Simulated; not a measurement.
# Cu4Si2, LDA with spin-orbit coupling: a self-consistent calculation at fixed positions

Program: an electronic-structure code (development build), plane waves with its own PAW datasets. The cell is a known structure type with other elements put in, at an estimated volume. It was generated, and needn't be a real material.

## Input

Lengths are in Å, energies in eV and positions fractional. Keys for the starting density, mixing and convergence are left out.

```yaml
crystal:
  lattice:
    - [2.0541008, 3.55780191, 0.0]
    - [-2.0541008, 3.55780191, 0.0]
    - [0.0, 0.0, 5.15552973]
  atoms:
    - { symbol: Cu, position: [0.0, 0.0, 0.0], spin: 1, spin_axis: [0.0, 0.0, 1.0] }
    - { symbol: Cu, position: [0.0, 0.0, 0.5], spin: 1, spin_axis: [0.0, 0.0, 1.0] }
    - { symbol: Cu, position: [0.33333, 0.33334, 0.78], spin: 1, spin_axis: [0.0, 0.0, 1.0] }
    - { symbol: Cu, position: [0.66667, 0.66666, 0.22], spin: 1, spin_axis: [0.0, 0.0, 1.0] }
    - { symbol: Si, position: [0.33333, 0.33334, 0.28] }
    - { symbol: Si, position: [0.66667, 0.66666, 0.72] }
kpoints:
  mp_grid: { grid: [5, 5, 4], shift: [0.0, 0.0, 0.0] }
magnetization:
  noncollinear: true
  spin_orbit: true
scf:
  occupations: { method: fermi_dirac }
hamiltonian:
  pseudopotentials: { kind: paw_fr }
  xc: lda
basis:
  ecutwfc: 420
```

## Result

- Free energy: -27441.0832 eV per cell, -4573.5139 eV per atom (its zero depends on the PAW datasets)
- Energy extrapolated to zero smearing: -27441.0423 eV per cell
- Valence electrons: 84
- k-points at the start of the run: 17
- Spin: spinor wavefunctions, with every site's spin moment under 0.01 μB

Electrons near each atom are the smooth valence density's integral over a sphere (radii in Å: Cu 1.40, Si 1.40). The spheres may overlap, only waves up to 11 Å⁻¹ are summed, and the values aren't ionic charges.

| Atom | Electrons |
|---|---|
| Cu 1 | 18.72 |
| Cu 2 | 18.72 |
| Cu 3 | 18.90 |
| Cu 4 | 18.90 |
| Si 5 | 3.47 |
| Si 6 | 3.47 |

Long-wave Fourier components of the smooth valence density, as the integral over the cell of the density times exp(-iG·r), in electrons:

| h k l | d, Å | Re | Im |
|---|---|---|---|
| 0 0 1 | 5.155 | 5.47 | 0.00 |
| 0 1 0 | 3.558 | 14.0 | 0.00 |
| 1 0 0 | 3.558 | 14.0 | 0.00 |
| 1 1 0 | 3.558 | 14.0 | 0.00 |
| 0 1 1 | 2.928 | 20.3 | 0.00 |
| 0 1 -1 | 2.928 | -25.3 | 0.00 |
| 1 0 1 | 2.928 | 20.3 | 0.00 |
| 1 0 -1 | 2.928 | -25.3 | 0.00 |
| 1 1 1 | 2.928 | -25.3 | 0.00 |
| 1 1 -1 | 2.928 | 20.3 | 0.00 |
| 0 0 2 | 2.578 | 0.75 | 0.00 |
| 0 1 2 | 2.087 | 42.0 | 0.00 |
| 0 1 -2 | 2.087 | 26.9 | 0.00 |
| 1 0 2 | 2.087 | 42.0 | 0.00 |

This state isn't known to be the ground state.
